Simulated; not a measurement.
# OsAs6K, PBE: a self-consistent calculation at fixed positions

Program: an electronic-structure code (development build), plane waves with its own PAW datasets. The cell is a known structure type with other elements put in, at an estimated volume. It was generated, and needn't be a real material.

## Input

Lengths are in Å, energies in eV and positions fractional. Keys for the starting density, mixing and convergence are left out.

```yaml
crystal:
  lattice:
    - [5.816089, 0.0, 0.0]
    - [-0.726935, 5.770479, 0.0]
    - [-0.726935, -0.824251, 5.711316]
  atoms:
    - { symbol: Os, position: [0.0, 0.0, 0.0] }
    - { symbol: As, position: [0.717, 0.789, 0.103] }
    - { symbol: As, position: [0.103, 0.717, 0.789] }
    - { symbol: As, position: [0.789, 0.103, 0.717] }
    - { symbol: As, position: [0.283, 0.211, 0.897] }
    - { symbol: As, position: [0.897, 0.283, 0.211] }
    - { symbol: As, position: [0.211, 0.897, 0.283] }
    - { symbol: K, position: [0.5, 0.5, 0.5] }
kpoints:
  mp_grid: { grid: [3, 3, 3], shift: [0.5, 0.5, 0.5] }
magnetization:
  spin_polarized: false
scf:
  occupations: { method: fermi_dirac }
  lower_state_search: "off"
hamiltonian:
  pseudopotentials: { kind: paw }
  xc: pbe
basis:
  ecutwfc: 420
```

## Result

- Free energy: -42048.7973 eV per cell, -5256.0997 eV per atom (its zero depends on the PAW datasets)
- Energy extrapolated to zero smearing: -42048.6924 eV per cell
- Valence electrons: 115
- k-points at the start of the run: 6
- Spin: not polarised

Electrons near each atom are the smooth valence density's integral over a sphere (radii in Å: Os 1.40, As 1.40, K 1.40). The spheres may overlap, only waves up to 11 Å⁻¹ are summed, and the values aren't ionic charges.

| Atom | Electrons |
|---|---|
| Os 1 | 16.95 |
| As 2 | 14.28 |
| As 3 | 14.28 |
| As 4 | 14.28 |
| As 5 | 14.28 |
| As 6 | 14.28 |
| As 7 | 14.28 |
| K 8 | 7.87 |

Long-wave Fourier components of the smooth valence density, as its integral over the cell times exp(-iG·r), in electrons:

| h k l | d, Å | Re | Im |
|---|---|---|---|
| 0 0 1 | 5.711 | 28.1 | 0.00 |
| 0 1 0 | 5.711 | 28.1 | 0.00 |
| 1 0 0 | 5.711 | 28.1 | 0.00 |
| 0 1 -1 | 4.362 | 12.5 | 0.00 |
| 1 0 -1 | 4.362 | 12.5 | 0.00 |
| 1 -1 0 | 4.362 | 12.5 | 0.00 |
| 0 1 1 | 3.778 | 21.8 | 0.00 |
| 1 0 1 | 3.778 | 21.8 | 0.00 |
| 1 1 0 | 3.778 | 21.8 | 0.00 |
| 1 -1 -1 | 3.467 | 18.3 | 0.00 |
| 1 1 -1 | 3.467 | 18.3 | 0.00 |
| 1 -1 1 | 3.467 | 18.3 | 0.00 |
| 1 1 1 | 2.908 | -41.6 | 0.00 |
| 0 0 2 | 2.856 | -15.9 | 0.00 |

This state isn't known to be the ground state.
